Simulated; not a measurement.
# NdC2H6, PBE: a self-consistent calculation at fixed positions

Program: an electronic-structure code (development build), plane waves with its own PAW datasets. The system is an isolated atom, molecule or cluster in a periodic box.

## Input

Lengths are in Å, energies in eV and positions fractional. Keys for the starting density, mixing and convergence are left out.

```yaml
crystal:
  lattice:
    - [14.452844, 0.0, 0.0]
    - [0.0, 13.056865, 0.0]
    - [0.0, 0.0, 13.957839]
  atoms:
    - { symbol: Nd, position: [0.496539258, 0.508527862, 0.511195199], spin: 3 }
    - { symbol: C, position: [0.364532962, 0.426536381, 0.394383315] }
    - { symbol: H, position: [0.366785994, 0.456858627, 0.312117495] }
    - { symbol: H, position: [0.389468405, 0.333654797, 0.375430522] }
    - { symbol: H, position: [0.301427573, 0.417849748, 0.41948924] }
    - { symbol: C, position: [0.640207583, 0.598250171, 0.628947823] }
    - { symbol: H, position: [0.672295635, 0.666345203, 0.591053614] }
    - { symbol: H, position: [0.605951681, 0.638555593, 0.687882505] }
    - { symbol: H, position: [0.698572427, 0.542558694, 0.642720371] }
kpoints:
  mp_grid: { grid: [1, 1, 1], shift: [0.0, 0.0, 0.0] }
magnetization:
  spin_polarized: true
scf:
  occupations: { method: fermi_dirac }
hamiltonian:
  pseudopotentials: { kind: paw }
  xc: pbe
basis:
  ecutwfc: 420
```

## Result

- Free energy: -7925.4166 eV per cell, -880.6018 eV per atom (its zero depends on the PAW datasets)
- Energy extrapolated to zero smearing: -7925.3279 eV per cell
- Valence electrons: 28
- k-points at the start of the run: 1
- Spin: collinear
- Total spin moment of the cell: about 4.0 μB

Electrons near each atom are the smooth valence density's integral over a sphere (radii in Å: Nd 1.40, C 1.06, H 0.66). The spheres may overlap, only waves up to 11 Å⁻¹ are summed, and the values aren't ionic charges. The spin moments are the program's own, from other spheres that don't overlap.

| Atom | Electrons | Spin moment, μB |
|---|---|---|
| Nd 1 | 11.48 | 3.63 |
| C 2 | 4.15 | -0.01 |
| H 3 | 0.74 | 0.00 |
| H 4 | 0.68 | 0.00 |
| H 5 | 1.02 | 0.00 |
| C 6 | 4.22 | -0.01 |
| H 7 | 0.82 | 0.00 |
| H 8 | 0.86 | 0.00 |
| H 9 | 0.82 | 0.00 |

Long-wave Fourier components of the smooth valence density, as its integral over the cell times exp(-iG·r), in electrons:

| h k l | d, Å | Re | Im |
|---|---|---|---|
| 1 0 0 | 14.453 | -21.6 | -0.06 |
| 0 0 1 | 13.958 | -22.7 | 1.48 |
| 0 1 0 | 13.057 | -24.3 | 1.51 |
| 1 0 1 | 10.040 | 10.7 | -0.50 |
| 1 0 -1 | 10.040 | 25.7 | 1.51 |
| 1 1 0 | 9.689 | 13.3 | -0.51 |
| 1 -1 0 | 9.689 | 24.9 | 1.57 |
| 0 1 1 | 9.535 | 14.8 | -1.88 |
| 0 1 -1 | 9.535 | 25.3 | 0.08 |
| 1 1 1 | 7.959 | -3.06 | -0.05 |
| 1 1 -1 | 7.959 | -21.6 | -0.11 |
| 1 -1 1 | 7.959 | -17.8 | 0.01 |
| 1 -1 -1 | 7.959 | -23.1 | -2.87 |
| 2 0 0 | 7.226 | 8.60 | 0.69 |

This state isn't known to be the ground state.
